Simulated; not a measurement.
# La2Fe2Ge6, a composed functional: a self-consistent calculation at fixed positions

Program: an electronic-structure code (development build), plane waves with its own PAW datasets. The cell is strained, with displaced atoms. It was generated, and needn't be a real material.

## Input

Lengths are in Å, energies in eV and positions fractional. Keys for the starting density, mixing and convergence are left out.

```yaml
crystal:
  lattice:
    - [-2.248502, 6.653591, 5.108679]
    - [4.603286, 0.02283, 0.016545]
    - [2.294163, 2.141889, -4.988904]
  atoms:
    - { symbol: La, position: [0.996217, 0.997908, 0.998384] }
    - { symbol: La, position: [0.508553, 0.994022, 0.510149] }
    - { symbol: Fe, position: [0.330997, 0.665159, 0.997846] }
    - { symbol: Fe, position: [0.832543, 0.666074, 0.511553] }
    - { symbol: Ge, position: [0.210911, 0.43165, 0.34474] }
    - { symbol: Ge, position: [0.722706, 0.447405, 0.846992] }
    - { symbol: Ge, position: [0.374509, 0.248306, 0.868962] }
    - { symbol: Ge, position: [0.877662, 0.260453, 0.365951] }
    - { symbol: Ge, position: [0.125657, 0.757816, 0.612259] }
    - { symbol: Ge, position: [0.631457, 0.757018, 0.117735] }
kpoints:
  mp_grid: { grid: [3, 4, 4], shift: [0.0, 0.0, 0.0] }
magnetization:
  spin_polarized: false
scf:
  occupations: { method: fermi_dirac }
  lower_state_search: "off"
hamiltonian:
  pseudopotentials: { kind: paw }
  xc: { exchange: r2scan, correlation: pbe }
basis:
  ecutwfc: 500
```

## Result

- Free energy: -47316.0943 eV per cell, -4731.6094 eV per atom (its zero depends on the PAW datasets)
- Energy extrapolated to zero smearing: -47315.9933 eV per cell
- Valence electrons: 138
- k-points at the start of the run: 26
- Spin: not polarised

Electrons near each atom are the smooth valence density's integral over a sphere (radii in Å: La 1.40, Fe 1.40, Ge 1.40). The spheres may overlap, only waves up to 11 Å⁻¹ are summed, and the values aren't ionic charges.

| Atom | Electrons |
|---|---|
| La 1 | 8.15 |
| La 2 | 8.10 |
| Fe 3 | 15.89 |
| Fe 4 | 15.99 |
| Ge 5 | 12.94 |
| Ge 6 | 13.05 |
| Ge 7 | 12.92 |
| Ge 8 | 12.95 |
| Ge 9 | 13.01 |
| Ge 10 | 12.98 |

Long-wave Fourier components of the smooth valence density, as its integral over the cell times exp(-iG·r), in electrons:

| h k l | d, Å | Re | Im |
|---|---|---|---|
| 1 0 0 | 8.137 | 1.63 | 1.00 |
| 0 0 1 | 5.261 | 0.10 | 1.24 |
| 1 0 -1 | 5.026 | -29.8 | -4.02 |
| 0 1 0 | 4.196 | -21.8 | 15.2 |
| 1 -1 -1 | 4.174 | -22.1 | 13.2 |
| 2 0 0 | 4.069 | -22.9 | 13.4 |
| 0 1 1 | 3.998 | -1.61 | 0.21 |
| 1 0 1 | 3.988 | -22.5 | -14.6 |
| 1 -1 0 | 3.976 | 0.17 | -0.26 |
| 2 0 -1 | 3.695 | 0.75 | 2.34 |
| 1 1 0 | 3.524 | -2.48 | -0.99 |
| 2 -1 -1 | 3.483 | -0.41 | -0.13 |
| 1 1 1 | 3.195 | 12.3 | -0.88 |
| 2 -1 0 | 3.163 | 12.2 | 0.26 |

This state isn't known to be the ground state.
